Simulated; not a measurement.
# Ru4B4Sb4, a composed functional: a self-consistent calculation at fixed positions

Program: an electronic-structure code (development build), plane waves with its own PAW datasets. The cell is a known structure type with other elements put in, at an estimated volume. It was generated, and needn't be a real material.

## Input

Lengths are in Å, energies in eV and positions fractional. Keys for the starting density, mixing and convergence are left out.

```yaml
crystal:
  lattice:
    - [5.5752329, 0.0, 0.0]
    - [0.0, 5.5752329, 0.0]
    - [0.0, 0.0, 5.5752329]
  atoms:
    - { symbol: Ru, position: [0.976, 0.976, 0.976] }
    - { symbol: Ru, position: [0.524, 0.024, 0.476] }
    - { symbol: Ru, position: [0.476, 0.524, 0.024] }
    - { symbol: Ru, position: [0.024, 0.476, 0.524] }
    - { symbol: B, position: [0.39, 0.39, 0.39] }
    - { symbol: B, position: [0.11, 0.61, 0.89] }
    - { symbol: B, position: [0.89, 0.11, 0.61] }
    - { symbol: B, position: [0.61, 0.89, 0.11] }
    - { symbol: Sb, position: [0.625, 0.625, 0.625] }
    - { symbol: Sb, position: [0.875, 0.375, 0.125] }
    - { symbol: Sb, position: [0.125, 0.875, 0.375] }
    - { symbol: Sb, position: [0.375, 0.125, 0.875] }
kpoints:
  mp_grid: { grid: [3, 3, 3], shift: [0.5, 0.5, 0.5] }
magnetization:
  spin_polarized: false
scf:
  occupations: { method: fermi_dirac }
  lower_state_search: "off"
hamiltonian:
  pseudopotentials: { kind: paw }
  xc: { exchange: { rpw86: 0.52, pbe: 0.48 }, correlation: lyp }
basis:
  ecutwfc: 420
```

## Result

- Free energy: -50234.1713 eV per cell, -4186.1809 eV per atom (its zero depends on the PAW datasets)
- Energy extrapolated to zero smearing: -50234.0352 eV per cell
- Valence electrons: 136
- k-points at the start of the run: 4
- Spin: not polarised

Electrons near each atom are the smooth valence density's integral over a sphere (radii in Å: Ru 1.40, B 1.15, Sb 1.40). The spheres may overlap, only waves up to 11 Å⁻¹ are summed, and the values aren't ionic charges.

| Atom | Electrons |
|---|---|
| Ru 1 | 15.76 |
| Ru 2 | 15.76 |
| Ru 3 | 15.76 |
| Ru 4 | 15.76 |
| B 5 | 2.81 |
| B 6 | 2.81 |
| B 7 | 2.81 |
| B 8 | 2.81 |
| Sb 9 | 13.57 |
| Sb 10 | 13.57 |
| Sb 11 | 13.57 |
| Sb 12 | 13.57 |

Long-wave Fourier components of the smooth valence density, as its integral over the cell times exp(-iG·r), in electrons:

| h k l | d, Å | Re | Im |
|---|---|---|---|
| 0 1 1 | 3.942 | 0.00 | -10.7 |
| 0 1 -1 | 3.942 | 0.00 | -10.7 |
| 1 0 1 | 3.942 | 0.00 | -10.7 |
| 1 0 -1 | 3.942 | 0.00 | 10.7 |
| 1 1 0 | 3.942 | 0.00 | -10.7 |
| 1 -1 0 | 3.942 | 0.00 | -10.7 |
| 1 1 1 | 3.219 | 24.0 | -11.8 |
| 1 1 -1 | 3.219 | 24.0 | 11.8 |
| 1 -1 1 | 3.219 | 24.0 | 11.8 |
| 1 -1 -1 | 3.219 | 24.0 | -11.8 |
| 0 0 2 | 2.788 | 35.7 | 0.00 |
| 0 2 0 | 2.788 | 35.7 | 0.00 |
| 2 0 0 | 2.788 | 35.7 | 0.00 |
| 0 1 2 | 2.493 | 0.00 | 27.4 |

This state isn't known to be the ground state.
